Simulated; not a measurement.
# Pt3Be5, PBE: a self-consistent calculation at fixed positions

Program: an electronic-structure code (development build), plane waves with its own PAW datasets. The system is an isolated atom, molecule or cluster in a periodic box.

## Input

Lengths are in Å, energies in eV and positions fractional. Keys for the starting density, mixing and convergence are left out.

```yaml
crystal:
  lattice:
    - [13.757138, 0.0, 0.0]
    - [0.0, 13.920295, 0.0]
    - [0.0, 0.0, 13.283713]
  atoms:
    - { symbol: Pt, position: [0.475808509, 0.500479671, 0.535957021], spin: 0.25 }
    - { symbol: Be, position: [0.478645922, 0.663740873, 0.605369754], spin: 0.25 }
    - { symbol: Be, position: [0.590286296, 0.397046617, 0.622382877], spin: 0.25 }
    - { symbol: Pt, position: [0.429543931, 0.336259127, 0.638820565], spin: 0.25 }
    - { symbol: Be, position: [0.359866373, 0.60649212, 0.442098766], spin: 0.25 }
    - { symbol: Be, position: [0.640133627, 0.569599916, 0.522807798], spin: 0.25 }
    - { symbol: Pt, position: [0.633814674, 0.404470464, 0.451917208], spin: 0.25 }
    - { symbol: Be, position: [0.522618311, 0.509691675, 0.361179435], spin: 0.25 }
kpoints:
  mp_grid: { grid: [1, 1, 1], shift: [0.0, 0.0, 0.0] }
magnetization:
  spin_polarized: true
scf:
  occupations: { method: gaussian, width: 0.1875 }
hamiltonian:
  pseudopotentials: { kind: paw }
  xc: pbe
basis:
  ecutwfc: 420
```

## Result

- Free energy: -38017.9431 eV per cell, -4752.2429 eV per atom (its zero depends on the PAW datasets)
- Energy extrapolated to zero smearing: -38017.9170 eV per cell
- Valence electrons: 64
- k-points at the start of the run: 1
- Spin: collinear
- Total spin moment of the cell: about 2.0 μB

Electrons near each atom are the smooth valence density's integral over a sphere (radii in Å: Pt 1.40, Be 1.31). The spheres may overlap, only waves up to 11 Å⁻¹ are summed, and the values aren't ionic charges. The spin moments are the program's own, from other spheres that don't overlap.

| Atom | Electrons | Spin moment, μB |
|---|---|---|
| Pt 1 | 16.89 | 0.08 |
| Be 2 | 1.20 | 0.23 |
| Be 3 | 1.60 | 0.04 |
| Pt 4 | 16.70 | -0.02 |
| Be 5 | 1.17 | 0.24 |
| Be 6 | 1.33 | 0.00 |
| Pt 7 | 16.79 | 0.10 |
| Be 8 | 1.38 | 0.11 |

Long-wave Fourier components of the smooth valence density, as its integral over the cell times exp(-iG·r), in electrons:

| h k l | d, Å | Re | Im |
|---|---|---|---|
| 0 1 0 | 13.920 | -48.5 | -22.5 |
| 1 0 0 | 13.757 | -52.6 | 3.82 |
| 0 0 1 | 13.284 | -52.6 | 12.8 |
| 1 1 0 | 9.785 | 41.9 | 12.8 |
| 1 -1 0 | 9.785 | 38.0 | -23.0 |
| 0 1 1 | 9.610 | 49.8 | 10.1 |
| 0 1 -1 | 9.610 | 32.9 | 22.9 |
| 1 0 1 | 9.556 | 51.9 | -18.4 |
| 1 0 -1 | 9.556 | 33.8 | 7.21 |
| 1 1 1 | 7.878 | -51.2 | -6.78 |
| 1 1 -1 | 7.878 | -23.6 | -7.32 |
| 1 -1 1 | 7.878 | -28.3 | 31.9 |
| 1 -1 -1 | 7.878 | -32.6 | 4.95 |
| 0 2 0 | 6.960 | 17.2 | 27.0 |

This state isn't known to be the ground state.
